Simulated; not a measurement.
# Si2Ca2, PBE: a self-consistent calculation at fixed positions

Program: an electronic-structure code (development build), plane waves with its own PAW datasets. The cell is strained, with displaced atoms. It was generated, and needn't be a real material.

## Input

Lengths are in Å, energies in eV and positions fractional. Keys for the starting density, mixing and convergence are left out.

```yaml
crystal:
  lattice:
    - [-3.961385, 0.001552, 0.002097]
    - [0.001821, -4.647164, 0.001822]
    - [-0.003805, 2.321439, 5.467189]
  atoms:
    - { symbol: Si, position: [0.790797, 0.063871, 0.110423] }
    - { symbol: Si, position: [0.332131, 0.968287, 0.844754] }
    - { symbol: Ca, position: [0.736174, 0.399177, 0.73705] }
    - { symbol: Ca, position: [0.218576, 0.618319, 0.29012] }
kpoints:
  mp_grid: { grid: [5, 4, 4], shift: [0.5, 0.5, 0.0] }
magnetization:
  spin_polarized: false
scf:
  occupations: { method: fermi_dirac }
  lower_state_search: "off"
hamiltonian:
  pseudopotentials: { kind: paw }
  xc: pbe
basis:
  ecutwfc: 420
```

## Result

- Free energy: -4907.0168 eV per cell, -1226.7542 eV per atom (its zero depends on the PAW datasets)
- Energy extrapolated to zero smearing: -4906.9845 eV per cell
- Valence electrons: 28
- k-points at the start of the run: 40
- Spin: not polarised

Electrons near each atom are the smooth valence density's integral over a sphere (radii in Å: Si 1.40, Ca 1.40). The spheres may overlap, only waves up to 11 Å⁻¹ are summed, and the values aren't ionic charges.

| Atom | Electrons |
|---|---|
| Si 1 | 3.31 |
| Si 2 | 3.34 |
| Ca 3 | 8.49 |
| Ca 4 | 8.44 |

Long-wave Fourier components of the smooth valence density, as its integral over the cell times exp(-iG·r), in electrons:

| h k l | d, Å | Re | Im |
|---|---|---|---|
| 0 0 1 | 5.468 | 1.12 | 0.78 |
| 0 1 0 | 4.278 | -6.89 | 0.17 |
| 0 1 -1 | 4.276 | -3.48 | -1.12 |
| 1 0 0 | 3.961 | 0.24 | 0.32 |
| 1 0 1 | 3.210 | -9.89 | -1.12 |
| 1 0 -1 | 3.206 | 9.23 | 3.82 |
| 1 -1 1 | 2.908 | 9.91 | 0.88 |
| 1 -1 0 | 2.907 | -8.07 | -1.19 |
| 1 1 0 | 2.906 | 6.71 | 0.36 |
| 1 1 -1 | 2.904 | -10.6 | -0.89 |
| 0 1 1 | 2.869 | 8.78 | -1.12 |
| 0 1 -2 | 2.867 | 10.4 | 1.05 |
| 0 0 2 | 2.734 | -9.95 | 1.59 |
| 1 1 1 | 2.324 | 6.45 | -0.14 |

This state isn't known to be the ground state.
